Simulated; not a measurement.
# Hg8I4O4, r2SCAN: a self-consistent calculation at fixed positions

Program: an electronic-structure code (development build), plane waves with its own PAW datasets. The cell is strained, with displaced atoms. It was generated, and needn't be a real material.

## Input

Lengths are in Å, energies in eV and positions fractional. Keys for the starting density, mixing and convergence are left out.

```yaml
crystal:
  lattice:
    - [0.020195, 6.876403, 0.033968]
    - [8.838777, -3.41274, -0.109023]
    - [1.424469, -0.028037, -6.601513]
  atoms:
    - { symbol: Hg, position: [0.768363, 0.817538, 0.788374] }
    - { symbol: Hg, position: [0.871094, 0.158691, 0.747311] }
    - { symbol: Hg, position: [0.245068, 0.159413, 0.218201] }
    - { symbol: Hg, position: [0.085394, 0.889737, 0.261328] }
    - { symbol: Hg, position: [0.313437, 0.488376, 0.784526] }
    - { symbol: Hg, position: [0.833124, 0.480754, 0.749163] }
    - { symbol: Hg, position: [0.625416, 0.508902, 0.165607] }
    - { symbol: Hg, position: [0.102848, 0.466848, 0.305376] }
    - { symbol: I, position: [0.503166, 0.244934, 0.634196] }
    - { symbol: I, position: [0.213065, 0.781855, 0.880143] }
    - { symbol: I, position: [0.56395, 0.768901, 0.353245] }
    - { symbol: I, position: [0.788945, 0.232964, 0.187897] }
    - { symbol: O, position: [0.678156, 0.595446, 0.824209] }
    - { symbol: O, position: [0.071461, 0.408894, 0.670961] }
    - { symbol: O, position: [0.323564, 0.378876, 0.159472] }
    - { symbol: O, position: [0.914511, 0.598876, 0.389056] }
kpoints:
  mp_grid: { grid: [3, 2, 3], shift: [0.5, 0.0, 0.5] }
magnetization:
  spin_polarized: false
scf:
  occupations: { method: fermi_dirac }
  lower_state_search: "off"
hamiltonian:
  pseudopotentials: { kind: paw }
  xc: r2scan
basis:
  ecutwfc: 500
```

## Result

- Free energy: -142999.0176 eV per cell, -8937.4386 eV per atom (its zero depends on the PAW datasets)
- Energy extrapolated to zero smearing: -142999.0162 eV per cell
- Valence electrons: 252
- k-points at the start of the run: 10
- Spin: not polarised

Electrons near each atom are the smooth valence density's integral over a sphere (radii in Å: Hg 1.40, I 1.40, O 0.95). The spheres may overlap, only waves up to 11 Å⁻¹ are summed, and the values aren't ionic charges.

| Atom | Electrons |
|---|---|
| Hg 1 | 18.68 |
| Hg 2 | 18.51 |
| Hg 3 | 18.97 |
| Hg 4 | 18.62 |
| Hg 5 | 18.90 |
| Hg 6 | 18.89 |
| Hg 7 | 18.62 |
| Hg 8 | 18.51 |
| I 9 | 15.13 |
| I 10 | 15.07 |
| I 11 | 15.06 |
| I 12 | 15.13 |
| O 13 | 5.80 |
| O 14 | 5.82 |
| O 15 | 5.76 |
| O 16 | 5.48 |

Long-wave Fourier components of the smooth valence density, as the integral over the cell of the density times exp(-iG·r), in electrons:

| h k l | d, Å | Re | Im |
|---|---|---|---|
| 0 1 0 | 8.630 | -43.1 | -9.60 |
| 0 0 1 | 6.586 | 8.99 | 0.19 |
| 1 0 0 | 6.405 | 17.1 | 11.2 |
| 1 -1 0 | 6.371 | 13.7 | -3.01 |
| 0 1 1 | 5.903 | -6.49 | -5.76 |
| 1 -1 -1 | 4.802 | 27.5 | 6.29 |
| 1 0 1 | 4.769 | -30.2 | -4.26 |
| 0 1 -1 | 4.753 | 3.80 | 16.3 |
| 1 0 -1 | 4.433 | 28.6 | -0.92 |
| 1 1 0 | 4.430 | 6.26 | -6.03 |
| 1 -2 0 | 4.396 | 3.73 | -22.8 |
| 1 -1 1 | 4.385 | -7.84 | -17.5 |
| 0 2 0 | 4.315 | -3.75 | 13.8 |
| 0 2 1 | 4.042 | 4.70 | -3.06 |

This state isn't known to be the ground state.
